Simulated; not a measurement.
# NOH3, PBE: a self-consistent calculation at fixed positions

Program: an electronic-structure code (development build), plane waves with its own PAW datasets. The system is an isolated atom, molecule or cluster in a periodic box.

## Input

Lengths are in Å, energies in eV and positions fractional. Keys for the starting density, mixing and convergence are left out.

```yaml
crystal:
  lattice:
    - [9.678557, 0.0, 0.0]
    - [0.0, 8.540444, 0.0]
    - [0.0, 0.0, 8.072322]
  atoms:
    - { symbol: "N", position: [0.533407044, 0.466883311, 0.4530743] }
    - { symbol: O, position: [0.460099227, 0.583454796, 0.440701033] }
    - { symbol: H, position: [0.632436843, 0.485566066, 0.453665144] }
    - { symbol: H, position: [0.501666624, 0.416545204, 0.559298967] }
    - { symbol: H, position: [0.367563157, 0.559791462, 0.453991671] }
kpoints:
  mp_grid: { grid: [1, 1, 1], shift: [0.0, 0.0, 0.0] }
magnetization:
  spin_polarized: false
scf:
  occupations: { method: fermi_dirac, width: 0.0155 }
  lower_state_search: "off"
hamiltonian:
  pseudopotentials: { kind: paw }
  xc: pbe
basis:
  ecutwfc: 420
```

## Result

- Free energy: -995.9776 eV per cell, -199.1955 eV per atom (its zero depends on the PAW datasets)
- Energy extrapolated to zero smearing: -995.9776 eV per cell
- Valence electrons: 14
- k-points at the start of the run: 1
- Spin: not polarised

Electrons near each atom are the smooth valence density's integral over a sphere (radii in Å: N 1.02, O 0.95, H 0.66). The spheres may overlap, only waves up to 11 Å⁻¹ are summed, and the values aren't ionic charges.

| Atom | Electrons |
|---|---|
| N 1 | 6.11 |
| O 2 | 6.33 |
| H 3 | 1.06 |
| H 4 | 1.01 |
| H 5 | 1.18 |

Long-wave Fourier components of the smooth valence density, as its integral over the cell times exp(-iG·r), in electrons:

| h k l | d, Å | Re | Im |
|---|---|---|---|
| 1 0 0 | 9.679 | -12.7 | -0.37 |
| 0 1 0 | 8.540 | -12.1 | 1.73 |
| 0 0 1 | 8.072 | -12.4 | -3.81 |
| 1 1 0 | 6.404 | 12.2 | -1.40 |
| 1 -1 0 | 6.404 | 9.79 | 1.71 |
| 1 0 1 | 6.199 | 11.0 | 3.77 |
| 1 0 -1 | 6.199 | 11.5 | -3.14 |
| 0 1 1 | 5.867 | 11.7 | 1.75 |
| 0 1 -1 | 5.867 | 9.92 | -4.83 |
| 1 1 1 | 5.017 | -11.5 | -2.10 |
| 1 1 -1 | 5.017 | -10.2 | 4.63 |
| 1 -1 1 | 5.017 | -7.74 | -4.09 |
| 1 -1 -1 | 5.017 | -9.70 | 1.08 |
| 2 0 0 | 4.839 | 9.59 | 0.73 |

This state isn't known to be the ground state.
